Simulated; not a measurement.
# Cu2Ag2Se2, PBE: a self-consistent calculation at fixed positions

Program: an electronic-structure code (development build), plane waves with its own PAW datasets. The cell matches entry 9008069 of the Crystallography Open Database, at 1.006 times its volume per atom.

## Input

Lengths are in Å, energies in eV and positions fractional. Keys for the starting density, mixing and convergence are left out.

```yaml
crystal:
  lattice:
    - [4.11325, 0.0, 0.0]
    - [0.0, 4.078179, 0.0]
    - [0.0, 0.0, 6.322681]
  atoms:
    - { symbol: Cu, position: [0.25, 0.75, 0.105] }
    - { symbol: Cu, position: [0.75, 0.25, 0.895] }
    - { symbol: Ag, position: [0.25, 0.25, 0.449] }
    - { symbol: Ag, position: [0.75, 0.75, 0.551] }
    - { symbol: Se, position: [0.25, 0.25, 0.873] }
    - { symbol: Se, position: [0.75, 0.75, 0.127] }
kpoints:
  mp_grid: { grid: [5, 5, 3], shift: [0.0, 0.5, 0.0] }
magnetization:
  spin_polarized: false
scf:
  occupations: { method: fermi_dirac }
  lower_state_search: "off"
hamiltonian:
  pseudopotentials: { kind: paw }
  xc: pbe
basis:
  ecutwfc: 420
```

## Result

- Free energy: -39366.2068 eV per cell, -6561.0345 eV per atom (its zero depends on the PAW datasets)
- Energy extrapolated to zero smearing: -39366.1731 eV per cell
- Valence electrons: 108
- k-points at the start of the run: 18
- Spin: not polarised

Electrons near each atom are the smooth valence density's integral over a sphere (radii in Å: Cu 1.40, Ag 1.40, Se 1.40). The spheres may overlap, only waves up to 11 Å⁻¹ are summed, and the values aren't ionic charges.

| Atom | Electrons |
|---|---|
| Cu 1 | 19.34 |
| Cu 2 | 19.34 |
| Ag 3 | 17.90 |
| Ag 4 | 17.90 |
| Se 5 | 15.68 |
| Se 6 | 15.68 |

Long-wave Fourier components of the smooth valence density, as the integral over the cell of the density times exp(-iG·r), in electrons:

| h k l | d, Å | Re | Im |
|---|---|---|---|
| 0 0 1 | 6.323 | 15.7 | 0.00 |
| 1 0 1 | 3.448 | -10.6 | 0.00 |
| 1 0 -1 | 3.448 | 10.6 | 0.00 |
| 0 1 1 | 3.427 | 27.0 | 0.00 |
| 0 1 -1 | 3.427 | -27.0 | 0.00 |
| 0 0 2 | 3.161 | 27.8 | 0.00 |
| 1 1 0 | 2.896 | -17.2 | 0.00 |
| 1 -1 0 | 2.896 | 17.2 | 0.00 |
| 1 1 1 | 2.633 | 29.3 | 0.00 |
| 1 1 -1 | 2.633 | 29.3 | 0.00 |
| 1 -1 1 | 2.633 | -29.3 | 0.00 |
| 1 -1 -1 | 2.633 | -29.3 | 0.00 |
| 1 0 2 | 2.506 | 6.41 | 0.00 |
| 1 0 -2 | 2.506 | -6.41 | 0.00 |

This state isn't known to be the ground state.
